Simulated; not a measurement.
# In2S4N4C4, r2SCAN: a self-consistent calculation at fixed positions

Program: an electronic-structure code (development build), plane waves with its own PAW datasets. The cell is disordered. It was generated, and needn't be a real material.

## Input

Lengths are in Å, energies in eV and positions fractional. Keys for the starting density, mixing and convergence are left out.

```yaml
crystal:
  lattice:
    - [6.566763, 1.330641, -0.9495]
    - [0.672794, 6.792681, 1.187817]
    - [-1.365707, 0.251609, 6.932522]
  atoms:
    - { symbol: In, position: [0.463955, 0.553058, 0.643089] }
    - { symbol: In, position: [0.250867, 0.459295, 0.028133] }
    - { symbol: S, position: [0.799314, 0.812218, 0.687725] }
    - { symbol: S, position: [0.545209, 0.972469, 0.218192] }
    - { symbol: S, position: [0.84549, 0.348893, 0.102507] }
    - { symbol: S, position: [0.006189, 0.939985, 0.40549] }
    - { symbol: "N", position: [0.527601, 0.032299, 0.831664] }
    - { symbol: "N", position: [0.198248, 0.847049, 0.148116] }
    - { symbol: "N", position: [0.854023, 0.750189, 0.096988] }
    - { symbol: "N", position: [0.823236, 0.223812, 0.564056] }
    - { symbol: C, position: [0.384624, 0.176337, 0.455622] }
    - { symbol: C, position: [0.625704, 0.560244, 0.298179] }
    - { symbol: C, position: [0.21262, 0.917462, 0.805837] }
    - { symbol: C, position: [0.163216, 0.305518, 0.652611] }
kpoints:
  mp_grid: { grid: [3, 3, 3], shift: [0.5, 0.5, 0.5] }
magnetization:
  spin_polarized: false
scf:
  occupations: { method: fermi_dirac }
  lower_state_search: "off"
hamiltonian:
  pseudopotentials: { kind: paw }
  xc: r2scan
basis:
  ecutwfc: 500
```

## Result

- Free energy: -17344.7330 eV per cell, -1238.9095 eV per atom (its zero depends on the PAW datasets)
- Energy extrapolated to zero smearing: -17344.5512 eV per cell
- Valence electrons: 86
- k-points at the start of the run: 14
- Spin: not polarised

Electrons near each atom are the smooth valence density's integral over a sphere (radii in Å: In 1.40, S 1.32, N 1.02, C 1.06). The spheres may overlap, only waves up to 11 Å⁻¹ are summed, and the values aren't ionic charges.

| Atom | Electrons |
|---|---|
| In 1 | 11.10 |
| In 2 | 11.08 |
| S 3 | 4.79 |
| S 4 | 4.76 |
| S 5 | 4.82 |
| S 6 | 4.75 |
| N 7 | 4.11 |
| N 8 | 4.13 |
| N 9 | 4.08 |
| N 10 | 4.11 |
| C 11 | 2.87 |
| C 12 | 2.86 |
| C 13 | 2.84 |
| C 14 | 2.89 |

Long-wave Fourier components of the smooth valence density, as its integral over the cell times exp(-iG·r), in electrons:

| h k l | d, Å | Re | Im |
|---|---|---|---|
| 0 0 1 | 6.409 | 2.38 | 2.10 |
| 0 1 0 | 6.392 | -4.84 | 3.49 |
| 1 0 0 | 6.022 | -6.87 | -5.50 |
| 1 0 -1 | 5.599 | 1.97 | -0.88 |
| 1 1 0 | 5.413 | 3.88 | 6.65 |
| 0 1 1 | 5.382 | -3.51 | 0.14 |
| 1 1 -1 | 4.354 | -9.76 | 5.19 |
| 1 -1 -1 | 4.082 | -3.24 | -4.45 |
| 0 1 -1 | 3.980 | -5.85 | 6.12 |
| 1 1 1 | 3.947 | -11.4 | 9.22 |
| 1 -1 0 | 3.780 | 7.62 | 6.31 |
| 1 0 1 | 3.728 | 6.00 | -13.5 |
| 1 0 -2 | 3.432 | 6.98 | -5.50 |
| 1 2 0 | 3.340 | -9.90 | 1.70 |

This state isn't known to be the ground state.
